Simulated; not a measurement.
# Zn4O4H4F4Sr2Cu6P5, RPBE: a self-consistent calculation at fixed positions

Program: an electronic-structure code (development build), plane waves with its own PAW datasets. The cell is a stack of two films. It was generated, and needn't be a real material.

## Input

Lengths are in Å, energies in eV and positions fractional. Keys for the starting density, mixing and convergence are left out.

```yaml
crystal:
  lattice:
    - [11.862179, 0.125866, -0.134172]
    - [0.337649, 4.322208, -0.015937]
    - [-0.078975, -0.020829, 7.454385]
  atoms:
    - { symbol: Zn, position: [0.290341, 0.184872, 0.085212] }
    - { symbol: Zn, position: [0.123509, 0.714974, 0.371127] }
    - { symbol: Zn, position: [0.826427, 0.64743, 0.26652] }
    - { symbol: Zn, position: [0.585233, 0.138705, 0.179134] }
    - { symbol: O, position: [0.999589, 0.488315, 0.217891] }
    - { symbol: O, position: [0.40983, 0.957821, 0.250414] }
    - { symbol: O, position: [0.462234, 0.392405, 0.016632] }
    - { symbol: O, position: [0.867401, 0.888826, 0.051267] }
    - { symbol: H, position: [0.46737, 0.576467, 0.019531] }
    - { symbol: H, position: [0.857223, 0.074389, 0.069854] }
    - { symbol: H, position: [0.004625, 0.282616, 0.209613] }
    - { symbol: H, position: [0.400131, 0.778805, 0.257472] }
    - { symbol: F, position: [0.259458, 0.453278, 0.309462] }
    - { symbol: F, position: [0.145827, 0.9376, 0.163089] }
    - { symbol: F, position: [0.718708, 0.404783, 0.129425] }
    - { symbol: F, position: [0.680185, 0.904173, 0.33898] }
    - { symbol: Sr, position: [0.868165, 0.608686, 0.894179] }
    - { symbol: Sr, position: [0.257824, 0.912817, 0.852479] }
    - { symbol: Cu, position: [0.423647, 0.346782, 0.698077] }
    - { symbol: Cu, position: [0.474943, 0.797381, 0.947084] }
    - { symbol: Cu, position: [0.578667, 0.265823, 0.518377] }
    - { symbol: Cu, position: [0.651131, 0.700909, 0.781219] }
    - { symbol: Cu, position: [0.032186, 0.026021, 0.730164] }
    - { symbol: Cu, position: [0.961685, 0.575123, 0.463603] }
    - { symbol: P, position: [0.498825, 0.800212, 0.603463] }
    - { symbol: P, position: [0.265572, 0.418823, 0.509564] }
    - { symbol: P, position: [0.737186, 0.17409, 0.710512] }
    - { symbol: P, position: [0.114484, 0.467135, 0.65086] }
    - { symbol: P, position: [0.881885, 0.08571, 0.54831] }
kpoints:
  mp_grid: { grid: [2, 4, 3], shift: [0.5, 0.0, 0.5] }
magnetization:
  spin_polarized: false
scf:
  occupations: { method: fermi_dirac }
  lower_state_search: "off"
hamiltonian:
  pseudopotentials: { kind: paw }
  xc: rpbe
basis:
  ecutwfc: 420
```

## Result

- Free energy: -69537.3483 eV per cell, -2397.8396 eV per atom (its zero depends on the PAW datasets)
- Energy extrapolated to zero smearing: -69537.2347 eV per cell
- Valence electrons: 263
- k-points at the start of the run: 12
- Spin: not polarised

Electrons near each atom are the smooth valence density's integral over a sphere (radii in Å: Zn 1.40, O 0.95, H 0.66, F 0.96, Sr 1.40, Cu 1.40, P 1.39). The spheres may overlap, only waves up to 11 Å⁻¹ are summed, and the values aren't ionic charges.

| Atom | Electrons |
|---|---|
| Zn 1 | 11.73 |
| Zn 2 | 12.06 |
| Zn 3 | 11.68 |
| Zn 4 | 11.41 |
| O 5 | 5.97 |
| O 6 | 5.98 |
| O 7 | 6.04 |
| O 8 | 6.33 |
| H 9 | 2.16 |
| H 10 | 1.56 |
| H 11 | 1.29 |
| H 12 | 1.65 |
| F 13 | 6.98 |
| F 14 | 6.73 |
| F 15 | 6.71 |
| F 16 | 6.73 |
| Sr 17 | 9.27 |
| Sr 18 | 8.46 |
| Cu 19 | 18.67 |
| Cu 20 | 19.38 |
| Cu 21 | 18.62 |
| Cu 22 | 18.69 |
| Cu 23 | 18.74 |
| Cu 24 | 19.33 |
| P 25 | 4.62 |
| P 26 | 6.61 |
| P 27 | 4.80 |
| P 28 | 4.96 |
| P 29 | 4.82 |

Long-wave Fourier components of the smooth valence density, as its integral over the cell times exp(-iG·r), in electrons:

| h k l | d, Å | Re | Im |
|---|---|---|---|
| 1 0 0 | 11.814 | -19.2 | 8.12 |
| 0 0 1 | 7.453 | -4.55 | 7.27 |
| 1 0 -1 | 6.365 | -23.3 | 11.9 |
| 1 0 1 | 6.244 | -24.5 | -23.6 |
| 2 0 0 | 5.907 | 36.6 | -5.60 |
| 2 0 -1 | 4.678 | -19.0 | -5.98 |
| 2 0 1 | 4.582 | -16.9 | 47.6 |
| 0 1 0 | 4.318 | -7.91 | 13.2 |
| 1 1 0 | 4.177 | -20.7 | 15.5 |
| 1 -1 0 | 3.945 | 10.3 | -37.5 |
| 3 0 0 | 3.938 | 7.44 | 7.36 |
| 0 1 -1 | 3.745 | 23.8 | 9.74 |
| 0 1 1 | 3.728 | 26.2 | 23.0 |
| 0 0 2 | 3.727 | -20.0 | -4.21 |

This state isn't known to be the ground state.
